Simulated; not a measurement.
# SrCoO3, r2SCAN with spin-orbit coupling: a self-consistent calculation at fixed positions

Program: an electronic-structure code (development build), plane waves with its own PAW datasets. The cell is a known structure type with other elements put in, at an estimated volume. It was generated, and needn't be a real material.

## Input

Lengths are in Å, energies in eV and positions fractional. Keys for the starting density, mixing and convergence are left out.

```yaml
crystal:
  lattice:
    - [3.987946, 0.0, 0.0]
    - [0.0, 3.987946, 0.0]
    - [0.0, 0.0, 3.987946]
  atoms:
    - { symbol: Sr, position: [0.0, 0.0, 0.0] }
    - { symbol: Co, position: [0.5, 0.5, 0.5], spin: 3, spin_axis: [1.0, 0.0, 0.0] }
    - { symbol: O, position: [0.0, 0.0, 0.5] }
    - { symbol: O, position: [0.5, 0.0, 0.0] }
    - { symbol: O, position: [0.0, 0.5, 0.0] }
kpoints:
  mp_grid: { grid: [5, 5, 5], shift: [0.5, 0.5, 0.5] }
magnetization:
  noncollinear: true
  spin_orbit: true
scf:
  occupations: { method: fermi_dirac }
hamiltonian:
  pseudopotentials: { kind: paw_fr }
  xc: r2scan
basis:
  ecutwfc: 500
```

## Result

- Free energy: -10376.5357 eV per cell, -2075.3071 eV per atom (its zero depends on the PAW datasets)
- Energy extrapolated to zero smearing: -10376.4831 eV per cell
- Valence electrons: 45
- k-points at the start of the run: 18
- Spin: spinor wavefunctions
- Total spin moment of the cell: about (3.1, 0.0, 0.0) μB

Electrons near each atom are the smooth valence density's integral over a sphere (radii in Å: Sr 1.40, Co 1.39, O 0.95). The spheres may overlap, only waves up to 11 Å⁻¹ are summed, and the values aren't ionic charges. The spin moments are the program's own, under a smooth weight round each atom that overlaps its neighbours', so an atom can show some of a neighbour's spin and they needn't add up to the total.

| Atom | Electrons | Spin moment (x, y, z), μB |
|---|---|---|
| Sr 1 | 9.54 | 0.06, 0.00, 0.00 |
| Co 2 | 15.29 | 2.53, 0.00, 0.00 |
| O 3 | 5.65 | 0.14, 0.00, 0.00 |
| O 4 | 5.65 | 0.09, 0.00, 0.00 |
| O 5 | 5.65 | 0.14, 0.00, 0.00 |

Long-wave Fourier components of the smooth valence density, as its integral over the cell times exp(-iG·r), in electrons:

| h k l | d, Å | Re | Im |
|---|---|---|---|
| 0 0 1 | 3.988 | -2.42 | 0.00 |
| 0 1 0 | 3.988 | -2.42 | 0.00 |
| 1 0 0 | 3.988 | -2.42 | 0.00 |
| 0 1 1 | 2.820 | 12.0 | 0.00 |
| 0 1 -1 | 2.820 | 12.0 | 0.00 |
| 1 0 1 | 2.820 | 12.0 | 0.00 |
| 1 0 -1 | 2.820 | 12.0 | 0.00 |
| 1 1 0 | 2.820 | 12.0 | 0.00 |
| 1 -1 0 | 2.820 | 12.0 | 0.00 |
| 1 1 1 | 2.302 | -18.3 | 0.00 |
| 1 1 -1 | 2.302 | -18.3 | 0.00 |
| 1 -1 1 | 2.302 | -18.3 | 0.00 |
| 1 -1 -1 | 2.302 | -18.3 | 0.00 |
| 0 0 2 | 1.994 | 21.0 | 0.00 |

A later search on this cell and these settings reached a state 3.2 meV per atom lower, so the state above isn't the ground state.
